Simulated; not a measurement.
# Ca3V2O8, r2SCAN: a self-consistent calculation at fixed positions

Program: an electronic-structure code (development build), plane waves with its own PAW datasets. The cell is strained, with displaced atoms. It was generated, and needn't be a real material.

## Input

Lengths are in Å, energies in eV and positions fractional. Keys for the starting density, mixing and convergence are left out.

```yaml
crystal:
  lattice:
    - [4.96559765, 2.760557, 0.02747157]
    - [4.98934664, -2.80283539, 0.02551891]
    - [3.26407368, -0.01627472, -6.50665086]
  atoms:
    - { symbol: Ca, position: [0.99171474, 0.99959404, 0.02046619] }
    - { symbol: Ca, position: [0.80626204, 0.79668406, 0.59719759] }
    - { symbol: Ca, position: [0.19078655, 0.20464324, 0.39501426] }
    - { symbol: V, position: [0.59881753, 0.60124111, 0.21698478] }
    - { symbol: V, position: [0.43284799, 0.40033093, 0.77190012] }
    - { symbol: O, position: [0.73863106, 0.73068194, 0.28875473] }
    - { symbol: O, position: [0.2709818, 0.25697981, 0.71399074] }
    - { symbol: O, position: [0.67793586, 0.67139253, 0.95273461] }
    - { symbol: O, position: [0.32042519, 0.33359116, 0.04070131] }
    - { symbol: O, position: [0.7874724, 0.24936201, 0.69988813] }
    - { symbol: O, position: [0.76474917, 0.20691915, 0.3070847] }
    - { symbol: O, position: [0.20553317, 0.77095413, 0.31773826] }
    - { symbol: O, position: [0.25147222, 0.7988069, 0.68411614] }
kpoints:
  mp_grid: { grid: [4, 4, 3], shift: [0.0, 0.5, 0.0] }
magnetization:
  spin_polarized: false
scf:
  occupations: { method: cold, width: 0.1311 }
  lower_state_search: "off"
hamiltonian:
  pseudopotentials: { kind: paw }
  xc: r2scan
basis:
  ecutwfc: 500
```

## Result

- Free energy: -15865.0802 eV per cell, -1220.3908 eV per atom (its zero depends on the PAW datasets)
- Energy extrapolated to zero smearing: -15865.0802 eV per cell
- Valence electrons: 104
- k-points at the start of the run: 24
- Spin: not polarised

Electrons near each atom are the smooth valence density's integral over a sphere (radii in Å: Ca 1.40, V 1.40, O 0.95). The spheres may overlap, only waves up to 11 Å⁻¹ are summed, and the values aren't ionic charges.

| Atom | Electrons |
|---|---|
| Ca 1 | 8.33 |
| Ca 2 | 8.37 |
| Ca 3 | 8.37 |
| V 4 | 14.17 |
| V 5 | 14.23 |
| O 6 | 5.80 |
| O 7 | 5.69 |
| O 8 | 5.69 |
| O 9 | 5.68 |
| O 10 | 5.77 |
| O 11 | 5.66 |
| O 12 | 5.67 |
| O 13 | 5.63 |

Long-wave Fourier components of the smooth valence density, as its integral over the cell times exp(-iG·r), in electrons:

| h k l | d, Å | Re | Im |
|---|---|---|---|
| 0 0 1 | 6.524 | -1.35 | -0.86 |
| 1 1 1 | 4.808 | -12.2 | 0.93 |
| 0 1 0 | 4.736 | -7.34 | 0.02 |
| 1 0 0 | 4.705 | -7.71 | 2.10 |
| 1 1 0 | 4.461 | 8.20 | -1.68 |
| 0 1 1 | 4.352 | 6.36 | -1.88 |
| 1 0 1 | 4.325 | 4.59 | -1.86 |
| 1 1 2 | 3.466 | -9.91 | 0.74 |
| 0 1 -1 | 3.463 | -15.7 | 0.54 |
| 1 0 -1 | 3.453 | -14.1 | 4.21 |
| 0 0 2 | 3.262 | -21.1 | -1.62 |
| 1 1 -1 | 3.097 | 19.2 | -0.60 |
| 0 1 2 | 3.043 | 18.8 | 1.12 |
| 1 0 2 | 3.032 | 19.5 | -1.54 |

This state isn't known to be the ground state.
